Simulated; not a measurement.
# Pd4Ga4, PBE: a self-consistent calculation at fixed positions

Program: an electronic-structure code (development build), plane waves with its own PAW datasets. The cell is disordered. It was generated, and needn't be a real material.

## Input

Lengths are in Å, energies in eV and positions fractional. Keys for the starting density, mixing and convergence are left out.

```yaml
crystal:
  lattice:
    - [3.929493, 0.136025, -0.111887]
    - [0.474305, 5.47583, 0.453222]
    - [0.486766, -2.155771, 6.016807]
  atoms:
    - { symbol: Pd, position: [0.942452, 0.581341, 0.265874] }
    - { symbol: Pd, position: [0.950315, 0.143437, 0.364369] }
    - { symbol: Pd, position: [0.510632, 0.90699, 0.125205] }
    - { symbol: Pd, position: [0.090478, 0.261003, 0.766299] }
    - { symbol: Ga, position: [0.503776, 0.424846, 0.023705] }
    - { symbol: Ga, position: [0.656642, 0.978379, 0.771308] }
    - { symbol: Ga, position: [0.369632, 0.803351, 0.472581] }
    - { symbol: Ga, position: [0.182314, 0.714934, 0.809369] }
kpoints:
  mp_grid: { grid: [5, 4, 3], shift: [0.0, 0.0, 0.5] }
magnetization:
  spin_polarized: false
scf:
  occupations: { method: fermi_dirac, width: 0.0929 }
  lower_state_search: "off"
hamiltonian:
  pseudopotentials: { kind: paw }
  xc: pbe
basis:
  ecutwfc: 420
```

## Result

- Free energy: -43023.7547 eV per cell, -5377.9693 eV per atom (its zero depends on the PAW datasets)
- Energy extrapolated to zero smearing: -43023.7117 eV per cell
- Valence electrons: 124
- k-points at the start of the run: 31
- Spin: not polarised

Electrons near each atom are the smooth valence density's integral over a sphere (radii in Å: Pd 1.40, Ga 1.40). The spheres may overlap, only waves up to 11 Å⁻¹ are summed, and the values aren't ionic charges.

| Atom | Electrons |
|---|---|
| Pd 1 | 17.47 |
| Pd 2 | 17.28 |
| Pd 3 | 17.54 |
| Pd 4 | 17.50 |
| Ga 5 | 12.29 |
| Ga 6 | 12.53 |
| Ga 7 | 12.42 |
| Ga 8 | 12.28 |

Long-wave Fourier components of the smooth valence density, as the integral over the cell of the density times exp(-iG·r), in electrons:

| h k l | d, Å | Re | Im |
|---|---|---|---|
| 0 0 1 | 6.191 | 6.65 | -4.81 |
| 0 1 0 | 5.293 | 10.3 | 6.61 |
| 0 1 -1 | 4.656 | -17.3 | -5.19 |
| 1 0 0 | 3.897 | 5.19 | -5.45 |
| 0 1 1 | 3.593 | -0.48 | 5.05 |
| 1 0 1 | 3.406 | -5.45 | 1.53 |
| 1 1 0 | 3.356 | -6.08 | -12.9 |
| 1 0 -1 | 3.199 | -31.9 | 2.26 |
| 0 0 2 | 3.095 | -23.1 | 13.8 |
| 1 1 -1 | 3.086 | 3.15 | 10.5 |
| 0 1 -2 | 3.033 | -8.78 | 3.74 |
| 1 -1 0 | 2.958 | -20.0 | 24.7 |
| 1 -1 1 | 2.899 | -7.61 | -3.26 |
| 1 1 1 | 2.831 | -17.1 | 16.3 |

This state isn't known to be the ground state.
